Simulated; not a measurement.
# Tm2Co4, PBE: a self-consistent calculation at fixed positions

Program: an electronic-structure code (development build), plane waves with its own PAW datasets. The cell is a crystal's, with a point defect. It was generated, and needn't be a real material.

## Input

Lengths are in Å, energies in eV and positions fractional. Keys for the starting density, mixing and convergence are left out.

```yaml
crystal:
  lattice:
    - [-0.016768, 3.679085, 3.687728]
    - [3.689333, -0.014085, 3.685045]
    - [3.665607, 3.652676, 0.00964]
  atoms:
    - { symbol: Tm, position: [0.002509, 0.989537, 0.999306] }
    - { symbol: Co, position: [0.249346, 0.253006, 0.256281] }
    - { symbol: Co, position: [0.628651, 0.629522, 0.624315] }
    - { symbol: Co, position: [0.124559, 0.621404, 0.626184] }
    - { symbol: Tm, position: [0.626932, 0.620736, 0.116656] }
    - { symbol: Co, position: [0.625333, 0.117082, 0.625858] }
kpoints:
  mp_grid: { grid: [4, 4, 4], shift: [0.0, 0.5, 0.5] }
magnetization:
  spin_polarized: true
scf:
  occupations: { method: gaussian, width: 0.1203 }
hamiltonian:
  pseudopotentials: { kind: paw }
  xc: pbe
basis:
  ecutwfc: 420
```

## Result

- Free energy: -46325.8729 eV per cell, -7720.9788 eV per atom (its zero depends on the PAW datasets)
- Energy extrapolated to zero smearing: -46325.7987 eV per cell
- Valence electrons: 114
- k-points at the start of the run: 32
- Spin: collinear
- Total spin moment of the cell: about 8.2 μB

Electrons near each atom are the smooth valence density's integral over a sphere (radii in Å: Tm 1.40, Co 1.39). The spheres may overlap, only waves up to 11 Å⁻¹ are summed, and the values aren't ionic charges. The spin moments are the program's own, from other spheres that don't overlap.

| Atom | Electrons | Spin moment, μB |
|---|---|---|
| Tm 1 | 20.93 | 1.35 |
| Co 2 | 16.15 | 1.79 |
| Co 3 | 16.60 | 1.40 |
| Co 4 | 16.59 | 1.42 |
| Tm 5 | 21.33 | 1.42 |
| Co 6 | 16.59 | 1.41 |

Long-wave Fourier components of the smooth valence density, as its integral over the cell times exp(-iG·r), in electrons:

| h k l | d, Å | Re | Im |
|---|---|---|---|
| 1 0 0 | 4.267 | -4.34 | 9.07 |
| 0 1 0 | 4.263 | -4.94 | 10.4 |
| 1 1 1 | 4.241 | -2.07 | -9.86 |
| 0 0 1 | 4.226 | 1.08 | 4.07 |
| 0 1 1 | 3.686 | 1.52 | 5.67 |
| 1 1 0 | 3.682 | 2.18 | -2.61 |
| 1 0 1 | 3.673 | 2.66 | 3.96 |
| 1 -1 0 | 2.616 | 28.8 | -0.56 |
| 1 2 1 | 2.607 | 28.6 | 2.50 |
| 2 1 1 | 2.604 | 28.7 | 1.81 |
| 1 0 -1 | 2.602 | 23.2 | 0.72 |
| 0 1 -1 | 2.596 | 23.1 | 0.79 |
| 1 1 2 | 2.587 | 23.1 | -0.87 |
| 0 2 1 | 2.229 | 26.9 | 24.7 |

This state isn't known to be the ground state. An open f shell has many self-consistent states, and a run often ends in a higher one.
